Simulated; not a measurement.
# NaSn3GdPb3, PBE +U: a self-consistent calculation at fixed positions

Program: an electronic-structure code (development build), plane waves with its own PAW datasets. The cell is a stack of two films. It was generated, and needn't be a real material.

## Input

Lengths are in Å, energies in eV and positions fractional. Keys for the starting density, mixing and convergence are left out.

```yaml
crystal:
  lattice:
    - [4.691191, -0.052038, -0.045938]
    - [0.052038, -4.759402, 0.099564]
    - [-0.094681, -0.205207, 9.762787]
  atoms:
    - { symbol: Na, position: [0.612545, 0.545171, 0.336008] }
    - { symbol: Sn, position: [0.105427, 0.588502, 0.121583] }
    - { symbol: Sn, position: [0.612558, 0.090592, 0.132114] }
    - { symbol: Sn, position: [0.122619, 0.166929, 0.354549] }
    - { symbol: Gd, position: [0.80579, 0.155978, 0.855171] }
    - { symbol: Pb, position: [0.235668, 0.702939, 0.830712] }
    - { symbol: Pb, position: [0.807731, 0.733464, 0.59314] }
    - { symbol: Pb, position: [0.293489, 0.178665, 0.581665] }
kpoints:
  mp_grid: { grid: [4, 4, 2], shift: [0.0, 0.0, 0.0] }
magnetization:
  spin_polarized: true
scf:
  occupations: { method: fermi_dirac }
hamiltonian:
  pseudopotentials: { kind: paw }
  xc: pbe
  hubbard: { projectors: atomic, sites: [{ species: Gd, l: f, u_eff: 3.13 }] }
basis:
  ecutwfc: 420
```

## Result

- Free energy: -64608.2305 eV per cell, -8076.0288 eV per atom (its zero depends on the PAW datasets)
- Energy extrapolated to zero smearing: -64608.1639 eV per cell
- Valence electrons: 111
- k-points at the start of the run: 20
- Spin: collinear
- Total spin moment of the cell: about 7.2 μB

Electrons near each atom are the smooth valence density's integral over a sphere (radii in Å: Na 1.40, Sn 1.40, Gd 1.40, Pb 1.40). The spheres may overlap, only waves up to 11 Å⁻¹ are summed, and the values aren't ionic charges. The spin moments are the program's own, from other spheres that don't overlap.

| Atom | Electrons | Spin moment, μB |
|---|---|---|
| Na 1 | 8.45 | 0.00 |
| Sn 2 | 12.19 | -0.01 |
| Sn 3 | 12.24 | 0.00 |
| Sn 4 | 12.50 | 0.00 |
| Gd 5 | 15.71 | 7.07 |
| Pb 6 | 12.17 | -0.01 |
| Pb 7 | 12.09 | -0.01 |
| Pb 8 | 12.32 | 0.00 |

Eigenvalues of the Hubbard occupation matrices (spin up; spin down):

- Gd 5 4f: 1.00 1.00 1.00 1.00 1.00 1.00 1.00; 0.00 0.01 0.01 0.01 0.01 0.01 0.02

Long-wave Fourier components of the smooth valence density, as its integral over the cell times exp(-iG·r), in electrons:

| h k l | d, Å | Re | Im |
|---|---|---|---|
| 0 0 1 | 9.755 | 0.35 | 1.70 |
| 0 0 2 | 4.877 | -6.38 | -0.83 |
| 0 1 0 | 4.755 | 6.16 | -7.87 |
| 1 0 0 | 4.690 | 8.86 | -0.01 |
| 0 1 1 | 4.348 | -6.28 | 8.67 |
| 1 0 -1 | 4.260 | 4.01 | 1.08 |
| 0 1 -1 | 4.205 | 6.69 | -4.44 |
| 1 0 1 | 4.194 | -0.90 | 9.26 |
| 0 1 2 | 3.479 | 11.7 | -0.61 |
| 1 0 -2 | 3.415 | 0.85 | -5.55 |
| 1 1 0 | 3.377 | -1.65 | 9.07 |
| 1 0 2 | 3.347 | -0.19 | 4.30 |
| 0 1 -2 | 3.335 | -6.86 | -1.16 |
| 1 -1 0 | 3.302 | -3.81 | 3.34 |

This state isn't known to be the ground state.
